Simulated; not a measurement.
# RbBr, r2SCAN: a self-consistent calculation at fixed positions

Program: an electronic-structure code (development build), plane waves with its own PAW datasets. The cell is a crystal's, with a point defect. It was generated, and needn't be a real material.

## Input

Lengths are in Å, energies in eV and positions fractional. Keys for the starting density, mixing and convergence are left out.

```yaml
crystal:
  lattice:
    - [-0.011161, 3.558531, 3.497072]
    - [3.54893, 0.004173, 3.481738]
    - [3.561609, 3.555875, -0.008506]
  atoms:
    - { symbol: Rb, position: [0.081718, 0.956848, 0.99985] }
    - { symbol: Br, position: [0.507644, 0.417611, 0.588173] }
kpoints:
  mp_grid: { grid: [5, 5, 5], shift: [0.5, 0.0, 0.0] }
magnetization:
  spin_polarized: false
scf:
  occupations: { method: gaussian, width: 0.0746 }
  lower_state_search: "off"
hamiltonian:
  pseudopotentials: { kind: paw }
  xc: r2scan
basis:
  ecutwfc: 500
```

## Result

- Free energy: -6074.7056 eV per cell, -3037.3528 eV per atom (its zero depends on the PAW datasets)
- Energy extrapolated to zero smearing: -6074.7056 eV per cell
- Valence electrons: 16
- k-points at the start of the run: 63
- Spin: not polarised

Electrons near each atom are the smooth valence density's integral over a sphere (radii in Å: Rb 1.40, Br 1.40). The spheres may overlap, only waves up to 11 Å⁻¹ are summed, and the values aren't ionic charges.

| Atom | Electrons |
|---|---|
| Rb 1 | 7.46 |
| Br 2 | 6.12 |

Long-wave Fourier components of the smooth valence density, as its integral over the cell times exp(-iG·r), in electrons:

| h k l | d, Å | Re | Im |
|---|---|---|---|
| 1 0 0 | 4.095 | 0.44 | -2.58 |
| 0 0 1 | 4.090 | 1.85 | 2.38 |
| 1 1 1 | 4.077 | 1.02 | -0.97 |
| 0 1 0 | 4.071 | 1.55 | -0.71 |
| 0 1 1 | 3.561 | 8.71 | 1.21 |
| 1 0 1 | 3.555 | 7.57 | -4.65 |
| 1 1 0 | 3.494 | 8.15 | 0.53 |
| 1 1 2 | 2.516 | 4.61 | -1.88 |
| 1 -1 0 | 2.515 | 3.85 | -3.26 |
| 1 0 -1 | 2.502 | 4.37 | -0.65 |
| 2 1 1 | 2.494 | 4.10 | -2.38 |
| 0 1 -1 | 2.489 | 3.88 | 2.44 |
| 1 2 1 | 2.485 | 4.76 | 0.86 |
| 1 -1 -1 | 2.147 | 0.57 | -1.60 |

This state isn't known to be the ground state.
